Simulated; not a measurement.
# Cu2Ag2S2, HSE06: a self-consistent calculation at fixed positions

Program: an electronic-structure code (development build), plane waves with its own PAW datasets. The cell is a known structure type with other elements put in, then strained and with its atoms displaced. It was generated, and needn't be a real material.

## Input

Lengths are in Å, energies in eV and positions fractional. Keys for the starting density, mixing and convergence are left out.

```yaml
crystal:
  lattice:
    - [4.066306, -0.001447, -0.001121]
    - [-0.001435, 4.037103, 0.002177]
    - [-0.001723, 0.003376, 6.258683]
  atoms:
    - { symbol: Cu, position: [0.265001, 0.774799, 0.136856], spin: 1.0 }
    - { symbol: Cu, position: [0.754619, 0.247837, 0.885243], spin: 1.0 }
    - { symbol: Ag, position: [0.252924, 0.252358, 0.489714] }
    - { symbol: Ag, position: [0.784002, 0.768522, 0.530975] }
    - { symbol: S, position: [0.243903, 0.219588, 0.892825] }
    - { symbol: S, position: [0.800036, 0.707817, 0.132606] }
kpoints:
  mp_grid: { grid: [3, 3, 2], shift: [0, 0, 0] }
magnetization:
  spin_polarized: true
scf:
  occupations: { method: fermi_dirac }
hamiltonian:
  pseudopotentials: { kind: paw }
  xc: hse06
basis:
  ecutwfc: 420
```

## Result

The hybrid ran on the mesh above. Its free energy and density were then corrected to a 5×5×3 mesh, by adding the change that a PBE run showed between the two meshes.

- Free energy: -30239.2175 eV per cell, -5039.8696 eV per atom (its zero depends on the PAW datasets)
- Valence electrons: 88
- k-points at the start of the run: 10
- Spin: collinear, with every site's spin moment under 0.01 μB

Electrons near each atom are the smooth valence density's integral over a sphere (radii in Å: Cu 1.40, Ag 1.40, S 1.32). The spheres may overlap, only waves up to 11 Å⁻¹ are summed, and the values aren't ionic charges.

| Atom | Electrons |
|---|---|
| Cu 1 | 19.18 |
| Cu 2 | 19.13 |
| Ag 3 | 17.99 |
| Ag 4 | 18.00 |
| S 5 | 5.79 |
| S 6 | 5.83 |

Long-wave Fourier components of the smooth valence density, as the integral over the cell of the density times exp(-iG·r), in electrons:

| h k l | d, Å | Re | Im |
|---|---|---|---|
| 0 0 1 | 6.259 | -1.72 | -0.11 |
| 1 0 0 | 4.066 | 3.21 | -0.46 |
| 0 1 0 | 4.037 | 3.99 | -0.36 |
| 1 0 -1 | 3.411 | 18.4 | 0.34 |
| 1 0 1 | 3.409 | -23.3 | 2.91 |
| 0 1 1 | 3.394 | 22.6 | -2.01 |
| 0 1 -1 | 3.391 | -22.1 | -1.36 |
| 0 0 2 | 3.129 | 24.9 | -3.26 |
| 1 -1 0 | 2.866 | 0.18 | -3.23 |
| 1 1 0 | 2.864 | -0.32 | 0.16 |
| 1 -1 -1 | 2.607 | -37.3 | -2.73 |
| 1 -1 1 | 2.605 | -40.2 | 2.78 |
| 1 1 1 | 2.605 | 35.0 | -8.68 |
| 1 1 -1 | 2.604 | 40.5 | -4.51 |

This state isn't known to be the ground state.
